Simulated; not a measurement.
# YBa5, PBEsol: a self-consistent calculation at fixed positions

Program: an electronic-structure code (development build), plane waves with its own PAW datasets. The cell is a known structure type with other elements put in, at an estimated volume. It was generated, and needn't be a real material.

## Input

Lengths are in Å, energies in eV and positions fractional. Keys for the starting density, mixing and convergence are left out.

```yaml
crystal:
  lattice:
    - [6.967568, 0.0, 0.0]
    - [-3.483784, 6.034097, 0.0]
    - [0.0, 0.0, 5.427548]
  atoms:
    - { symbol: "Y", position: [0.0, 0.0, 0.0] }
    - { symbol: Ba, position: [0.3333, 0.6667, 0.0] }
    - { symbol: Ba, position: [0.6666, 0.3333, 0.0] }
    - { symbol: Ba, position: [0.5, 0.0, 0.5] }
    - { symbol: Ba, position: [0.5, 0.5, 0.5] }
    - { symbol: Ba, position: [0.0, 0.5, 0.5] }
kpoints:
  mp_grid: { grid: [3, 3, 4], shift: [0.0, 0.0, 0.0] }
magnetization:
  spin_polarized: false
scf:
  occupations: { method: fermi_dirac, width: 0.011 }
  lower_state_search: "off"
hamiltonian:
  pseudopotentials: { kind: paw }
  xc: pbesol
basis:
  ecutwfc: 420
```

## Result

- Free energy: -33104.0013 eV per cell, -5517.3336 eV per atom (its zero depends on the PAW datasets)
- Energy extrapolated to zero smearing: -33104.0002 eV per cell
- Valence electrons: 61
- k-points at the start of the run: 12
- Spin: not polarised

Electrons near each atom are the smooth valence density's integral over a sphere (radii in Å: Y 1.40, Ba 1.40). The spheres may overlap, only waves up to 11 Å⁻¹ are summed, and the values aren't ionic charges.

| Atom | Electrons |
|---|---|
| Y 1 | 8.66 |
| Ba 2 | 7.55 |
| Ba 3 | 7.55 |
| Ba 4 | 7.55 |
| Ba 5 | 7.55 |
| Ba 6 | 7.55 |

Long-wave Fourier components of the smooth valence density, as its integral over the cell times exp(-iG·r), in electrons:

| h k l | d, Å | Re | Im |
|---|---|---|---|
| 0 1 0 | 6.034 | -6.02 | 0.00 |
| 1 0 0 | 6.034 | -6.03 | 0.00 |
| 1 -1 0 | 6.034 | -6.03 | 0.00 |
| 0 0 1 | 5.428 | 1.33 | 0.00 |
| 0 1 1 | 4.035 | 6.84 | 0.00 |
| 0 1 -1 | 4.035 | 6.84 | 0.00 |
| 1 0 1 | 4.035 | 6.84 | 0.00 |
| 1 0 -1 | 4.035 | 6.84 | 0.00 |
| 1 -1 1 | 4.035 | 6.84 | 0.00 |
| 1 -1 -1 | 4.035 | 6.84 | 0.00 |
| 1 1 0 | 3.484 | 10.5 | 0.00 |
| 1 -2 0 | 3.484 | 10.5 | 0.00 |
| 2 -1 0 | 3.484 | 10.5 | 0.01 |
| 0 2 0 | 3.017 | 11.9 | 0.00 |

This state isn't known to be the ground state.
